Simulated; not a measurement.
# MgZnAg2, r2SCAN: a self-consistent calculation at fixed positions

Program: an electronic-structure code (development build), plane waves with its own PAW datasets. The cell is strained, with displaced atoms. It was generated, and needn't be a real material.

## Input

Lengths are in Å, energies in eV and positions fractional. Keys for the starting density, mixing and convergence are left out.

```yaml
crystal:
  lattice:
    - [0.000198, 3.196085, 3.369606]
    - [3.152319, 0.07531, 3.294494]
    - [3.178605, 3.147258, 0.049024]
  atoms:
    - { symbol: Mg, position: [0.932056, 0.042433, 0.057651] }
    - { symbol: Zn, position: [0.518386, 0.508498, 0.483461] }
    - { symbol: Ag, position: [0.198692, 0.234162, 0.286172] }
    - { symbol: Ag, position: [0.740183, 0.717041, 0.773525] }
kpoints:
  mp_grid: { grid: [5, 5, 5], shift: [0.0, 0.0, 0.0] }
magnetization:
  spin_polarized: false
scf:
  occupations: { method: fermi_dirac }
  lower_state_search: "off"
hamiltonian:
  pseudopotentials: { kind: paw }
  xc: r2scan
basis:
  ecutwfc: 500
```

## Result

- Free energy: -20460.0754 eV per cell, -5115.0189 eV per atom (its zero depends on the PAW datasets)
- Energy extrapolated to zero smearing: -20460.0643 eV per cell
- Valence electrons: 60
- k-points at the start of the run: 63
- Spin: not polarised

Electrons near each atom are the smooth valence density's integral over a sphere (radii in Å: Mg 1.40, Zn 1.40, Ag 1.40). The spheres may overlap, only waves up to 11 Å⁻¹ are summed, and the values aren't ionic charges.

| Atom | Electrons |
|---|---|
| Mg 1 | 9.17 |
| Zn 2 | 11.32 |
| Ag 3 | 18.20 |
| Ag 4 | 18.21 |

Long-wave Fourier components of the smooth valence density, as its integral over the cell times exp(-iG·r), in electrons:

| h k l | d, Å | Re | Im |
|---|---|---|---|
| 1 1 1 | 3.742 | -2.83 | -1.13 |
| 1 0 0 | 3.740 | 1.43 | 5.05 |
| 0 0 1 | 3.667 | -3.19 | -3.51 |
| 0 1 0 | 3.627 | -3.39 | -1.79 |
| 1 1 0 | 3.306 | -9.25 | -9.47 |
| 0 1 1 | 3.165 | -11.6 | -2.98 |
| 1 0 1 | 3.132 | -10.1 | 0.26 |
| 2 1 1 | 2.319 | 31.6 | 6.86 |
| 1 0 -1 | 2.296 | 29.3 | 10.1 |
| 1 2 1 | 2.277 | 31.1 | 2.38 |
| 1 1 2 | 2.236 | 31.3 | -3.56 |
| 0 1 -1 | 2.231 | 30.9 | 5.88 |
| 1 -1 0 | 2.217 | 30.2 | 4.18 |
| 2 1 0 | 2.000 | -4.26 | 3.23 |

This state isn't known to be the ground state.
